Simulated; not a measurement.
# Au2Rh2As2, PBE: a self-consistent calculation at fixed positions

Program: an electronic-structure code (development build), plane waves with its own PAW datasets. The cell is a known structure type with other elements put in, then strained and with its atoms displaced. It was generated, and needn't be a real material.

## Input

Lengths are in Å, energies in eV and positions fractional. Keys for the starting density, mixing and convergence are left out.

```yaml
crystal:
  lattice:
    - [3.651699, -0.049944, 0.045281]
    - [-0.049944, 3.708352, 0.007873]
    - [0.078542, 0.013655, 6.322072]
  atoms:
    - { symbol: Au, position: [0.722751, 0.263912, 0.981651] }
    - { symbol: Au, position: [0.219734, 0.827733, 0.008643] }
    - { symbol: Rh, position: [0.2355, 0.223417, 0.356359] }
    - { symbol: Rh, position: [0.699237, 0.763916, 0.666091] }
    - { symbol: As, position: [0.275443, 0.300599, 0.742247] }
    - { symbol: As, position: [0.74205, 0.691748, 0.252669] }
kpoints:
  mp_grid: { grid: [5, 5, 3], shift: [0.5, 0.0, 0.0] }
magnetization:
  spin_polarized: false
scf:
  occupations: { method: methfessel_paxton, width: 0.0298 }
  lower_state_search: "off"
hamiltonian:
  pseudopotentials: { kind: paw }
  xc: pbe
basis:
  ecutwfc: 420
```

## Result

- Free energy: -48811.3298 eV per cell, -8135.2216 eV per atom (its zero depends on the PAW datasets)
- Energy extrapolated to zero smearing: -48811.3297 eV per cell
- Valence electrons: 102
- k-points at the start of the run: 38
- Spin: not polarised

Electrons near each atom are the smooth valence density's integral over a sphere (radii in Å: Au 1.40, Rh 1.40, As 1.40). The spheres may overlap, only waves up to 11 Å⁻¹ are summed, and the values aren't ionic charges.

| Atom | Electrons |
|---|---|
| Au 1 | 18.77 |
| Au 2 | 18.69 |
| Rh 3 | 16.34 |
| Rh 4 | 16.47 |
| As 5 | 14.97 |
| As 6 | 14.69 |

Long-wave Fourier components of the smooth valence density, as its integral over the cell times exp(-iG·r), in electrons:

| h k l | d, Å | Re | Im |
|---|---|---|---|
| 0 0 1 | 6.321 | 15.5 | 2.20 |
| 0 1 0 | 3.707 | 0.80 | -1.59 |
| 1 0 0 | 3.650 | -4.88 | -0.41 |
| 0 1 1 | 3.204 | 6.42 | -0.35 |
| 1 0 1 | 3.195 | 2.01 | -3.51 |
| 0 1 -1 | 3.191 | 0.17 | 0.84 |
| 0 0 2 | 3.160 | -4.82 | 1.98 |
| 1 0 -1 | 3.127 | 0.89 | 7.19 |
| 1 -1 0 | 2.637 | 18.0 | -7.48 |
| 1 1 0 | 2.566 | -14.5 | -6.13 |
| 1 -1 1 | 2.446 | -34.0 | -9.94 |
| 1 -1 -1 | 2.421 | -18.5 | -9.39 |
| 1 0 2 | 2.419 | 14.5 | 0.35 |
| 0 1 2 | 2.411 | 26.3 | -2.80 |

This state isn't known to be the ground state.
